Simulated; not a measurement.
# Pt2Br6, r2SCAN +U: a self-consistent calculation at fixed positions

Program: an electronic-structure code (development build), plane waves with its own PAW datasets. The cell is a known structure type with other elements put in, then strained and with its atoms displaced. It was generated, and needn't be a real material.

## Input

Lengths are in Å, energies in eV and positions fractional. Keys for the starting density, mixing and convergence are left out.

```yaml
crystal:
  lattice:
    - [6.585465, 0.023326, -0.011565]
    - [-3.272532, 5.501415, 0.04629]
    - [-0.024221, -3.631889, 5.977544]
  atoms:
    - { symbol: Pt, position: [0.343241, 0.701615, 0.040915] }
    - { symbol: Pt, position: [0.701871, 0.373058, 0.05804] }
    - { symbol: Br, position: [0.763076, 0.178352, 0.245338] }
    - { symbol: Br, position: [0.116789, 0.87131, 0.25588] }
    - { symbol: Br, position: [0.378388, 0.439173, 0.214305] }
    - { symbol: Br, position: [0.2751, 0.812538, 0.732282] }
    - { symbol: Br, position: [0.953714, 0.196476, 0.744936] }
    - { symbol: Br, position: [0.514106, 0.4682, 0.743575] }
kpoints:
  mp_grid: { grid: [4, 4, 3], shift: [0.5, 0.5, 0.5] }
magnetization:
  spin_polarized: false
scf:
  occupations: { method: fermi_dirac }
  lower_state_search: "off"
hamiltonian:
  pseudopotentials: { kind: paw }
  xc: r2scan
  hubbard:
    projectors: all-electron-ortho-atomic
    sites: [{ species: Pt, l: d, u_eff: 1.82 }]
basis:
  ecutwfc: 500
```

## Result

- Free energy: -41829.5474 eV per cell, -5228.6934 eV per atom (its zero depends on the PAW datasets)
- Energy extrapolated to zero smearing: -41829.4458 eV per cell
- Valence electrons: 78
- k-points at the start of the run: 24
- Spin: not polarised

Electrons near each atom are the smooth valence density's integral over a sphere (radii in Å: Pt 1.40, Br 1.40). The spheres may overlap, only waves up to 11 Å⁻¹ are summed, and the values aren't ionic charges.

| Atom | Electrons |
|---|---|
| Pt 1 | 16.88 |
| Pt 2 | 16.85 |
| Br 3 | 6.19 |
| Br 4 | 6.12 |
| Br 5 | 6.08 |
| Br 6 | 5.98 |
| Br 7 | 5.98 |
| Br 8 | 5.98 |

Eigenvalues of the Hubbard occupation matrices (for one spin):

- Pt 1 5d: 0.65 0.71 0.99 0.99 0.99
- Pt 2 5d: 0.62 0.83 0.98 0.99 0.99

Long-wave Fourier components of the smooth valence density, as the integral over the cell of the density times exp(-iG·r), in electrons:

| h k l | d, Å | Re | Im |
|---|---|---|---|
| 0 0 1 | 6.004 | 29.8 | -9.20 |
| 1 0 0 | 5.417 | -13.3 | -3.32 |
| 1 -1 0 | 5.395 | -16.0 | 0.29 |
| 0 1 -1 | 5.250 | -13.4 | 0.29 |
| 1 0 -1 | 4.790 | -15.6 | -0.83 |
| 1 -1 1 | 4.755 | -18.6 | 4.17 |
| 0 1 0 | 4.733 | -14.7 | -0.24 |
| 1 -1 -1 | 3.536 | -8.25 | -4.32 |
| 1 0 1 | 3.534 | -7.90 | 3.05 |
| 0 1 -2 | 3.463 | -8.80 | -2.72 |
| 2 -1 0 | 3.293 | 13.6 | -1.75 |
| 1 1 -1 | 3.219 | 14.6 | -0.73 |
| 1 -2 1 | 3.199 | 13.4 | 0.46 |
| 0 1 1 | 3.036 | -11.8 | 4.37 |

This state isn't known to be the ground state.
